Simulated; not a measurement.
# C8Zn4Ge4, r2SCAN: a self-consistent calculation at fixed positions

Program: an electronic-structure code (development build), plane waves with its own PAW datasets. The cell is a known structure type with other elements put in, then strained and with its atoms displaced. It was generated, and needn't be a real material.

## Input

Lengths are in Å, energies in eV and positions fractional. Keys for the starting density, mixing and convergence are left out.

```yaml
crystal:
  lattice:
    - [5.571159, 0.087869, -0.126674]
    - [0.10377, 6.411186, -0.046192]
    - [-0.120635, -0.037249, 5.188198]
  atoms:
    - { symbol: C, position: [0.104817, 0.112408, 0.385267] }
    - { symbol: C, position: [0.896365, 0.841624, 0.893067] }
    - { symbol: C, position: [0.455075, 0.640157, 0.806015] }
    - { symbol: C, position: [0.617239, 0.36959, 0.387912] }
    - { symbol: Zn, position: [0.080245, 0.646971, 0.961093] }
    - { symbol: Zn, position: [0.908204, 0.390826, 0.48983] }
    - { symbol: Zn, position: [0.389987, 0.120234, 0.510041] }
    - { symbol: Zn, position: [0.570039, 0.89681, 0.001674] }
    - { symbol: Ge, position: [0.075427, 0.135787, 0.01149] }
    - { symbol: Ge, position: [0.92526, 0.877323, 0.482496] }
    - { symbol: Ge, position: [0.457647, 0.649223, 0.509444] }
    - { symbol: Ge, position: [0.587557, 0.343992, 0.014028] }
    - { symbol: C, position: [0.08329, 0.639532, 0.35189] }
    - { symbol: C, position: [0.920589, 0.359699, 0.860842] }
    - { symbol: C, position: [0.387427, 0.158413, 0.880228] }
    - { symbol: C, position: [0.589352, 0.859186, 0.383476] }
kpoints:
  mp_grid: { grid: [3, 3, 4], shift: [0.0, 0.5, 0.0] }
magnetization:
  spin_polarized: false
scf:
  occupations: { method: fermi_dirac, width: 0.0482 }
  lower_state_search: "off"
hamiltonian:
  pseudopotentials: { kind: paw }
  xc: r2scan
basis:
  ecutwfc: 500
```

## Result

- Free energy: -32502.3382 eV per cell, -2031.3961 eV per atom (its zero depends on the PAW datasets)
- Energy extrapolated to zero smearing: -32502.3093 eV per cell
- Valence electrons: 136
- k-points at the start of the run: 19
- Spin: not polarised

Electrons near each atom are the smooth valence density's integral over a sphere (radii in Å: C 1.06, Zn 1.40, Ge 1.40). The spheres may overlap, only waves up to 11 Å⁻¹ are summed, and the values aren't ionic charges.

| Atom | Electrons |
|---|---|
| C 1 | 4.08 |
| C 2 | 3.99 |
| C 3 | 4.17 |
| C 4 | 3.98 |
| Zn 5 | 12.33 |
| Zn 6 | 12.44 |
| Zn 7 | 12.42 |
| Zn 8 | 12.09 |
| Ge 9 | 13.91 |
| Ge 10 | 13.85 |
| Ge 11 | 14.69 |
| Ge 12 | 13.74 |
| C 13 | 3.74 |
| C 14 | 3.90 |
| C 15 | 4.10 |
| C 16 | 4.11 |

Long-wave Fourier components of the smooth valence density, as its integral over the cell times exp(-iG·r), in electrons:

| h k l | d, Å | Re | Im |
|---|---|---|---|
| 0 1 0 | 6.408 | 4.07 | 0.43 |
| 1 0 0 | 5.565 | -0.06 | 2.42 |
| 0 0 1 | 5.184 | -1.48 | 0.67 |
| 1 1 0 | 4.269 | 0.63 | -5.28 |
| 1 -1 0 | 4.138 | 2.80 | -4.88 |
| 0 1 -1 | 4.057 | 4.78 | -5.70 |
| 0 1 1 | 4.004 | 0.06 | -11.4 |
| 1 0 -1 | 3.882 | -1.36 | 1.03 |
| 1 0 1 | 3.709 | 3.70 | -2.37 |
| 1 1 -1 | 3.369 | 0.58 | 8.72 |
| 1 -1 -1 | 3.275 | -3.61 | 0.36 |
| 1 1 1 | 3.227 | -0.31 | 5.21 |
| 0 2 0 | 3.204 | -9.47 | -0.34 |
| 1 -1 1 | 3.195 | -5.93 | -2.94 |

This state isn't known to be the ground state.
